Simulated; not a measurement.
# Mo4S4, LDA: a self-consistent calculation at fixed positions

Program: an electronic-structure code (development build), plane waves with its own PAW datasets. The cell is a known structure type with other elements put in, at an estimated volume. It was generated, and needn't be a real material.

## Input

Lengths are in Å, energies in eV and positions fractional. Keys for the starting density, mixing and convergence are left out.

```yaml
crystal:
  lattice:
    - [3.476174, 0.0, 0.0]
    - [0.0, 3.476174, 0.0]
    - [0.0, 0.0, 12.357554]
  atoms:
    - { symbol: Mo, position: [0.0, 0.5, 0.095], spin: 2, spin_axis: [0.21076, 0.90965, -0.35794] }
    - { symbol: Mo, position: [0.0, 0.5, 0.595], spin: 2, spin_axis: [0.60314, -0.25737, 0.75498] }
    - { symbol: Mo, position: [0.5, 0.0, 0.405], spin: 2, spin_axis: [-0.11721, -0.09727, -0.98833] }
    - { symbol: Mo, position: [0.5, 0.0, 0.905], spin: 2, spin_axis: [0.72631, 0.03008, 0.68671] }
    - { symbol: S, position: [0.0, 0.5, 0.345] }
    - { symbol: S, position: [0.0, 0.5, 0.845] }
    - { symbol: S, position: [0.5, 0.0, 0.155] }
    - { symbol: S, position: [0.5, 0.0, 0.655] }
kpoints:
  mp_grid: { grid: [5, 5, 2], shift: [0.5, 0.5, 0.0] }
magnetization:
  noncollinear: true
  spin_orbit: false
scf:
  occupations: { method: fermi_dirac }
hamiltonian:
  pseudopotentials: { kind: paw }
  xc: lda
total_charge: -2
basis:
  ecutwfc: 420
```

## Result

- Free energy: -22822.5491 eV per cell, -2852.8186 eV per atom (its zero depends on the PAW datasets)
- Energy extrapolated to zero smearing: -22822.3709 eV per cell
- Valence electrons: 82
- k-points at the start of the run: 12
- Spin: spinor wavefunctions, with every site's spin moment under 0.01 μB

Electrons near each atom are the smooth valence density's integral over a sphere (radii in Å: Mo 1.40, S 1.32). The spheres may overlap, only waves up to 11 Å⁻¹ are summed, and the values aren't ionic charges.

| Atom | Electrons |
|---|---|
| Mo 1 | 12.58 |
| Mo 2 | 12.58 |
| Mo 3 | 12.58 |
| Mo 4 | 12.58 |
| S 5 | 5.49 |
| S 6 | 5.49 |
| S 7 | 5.49 |
| S 8 | 5.49 |

Long-wave Fourier components of the smooth valence density, as its integral over the cell times exp(-iG·r), in electrons:

| h k l | d, Å | Re | Im |
|---|---|---|---|
| 0 0 2 | 6.179 | 10.4 | 0.00 |
| 0 0 4 | 3.089 | -30.8 | 0.00 |
| 0 1 2 | 3.030 | 0.00 | 19.2 |
| 0 1 -2 | 3.030 | 0.00 | -19.2 |
| 1 0 2 | 3.030 | 0.00 | -19.2 |
| 1 0 -2 | 3.030 | 0.00 | 19.2 |
| 1 1 0 | 2.458 | -31.1 | 0.00 |
| 1 -1 0 | 2.458 | -31.1 | 0.00 |
| 0 1 4 | 2.309 | 0.00 | 19.0 |
| 0 1 -4 | 2.309 | 0.00 | -19.0 |
| 1 0 4 | 2.309 | 0.00 | -19.0 |
| 1 0 -4 | 2.309 | 0.00 | 19.0 |
| 1 1 2 | 2.284 | -5.95 | 0.00 |
| 1 1 -2 | 2.284 | -5.95 | 0.00 |

This state isn't known to be the ground state.
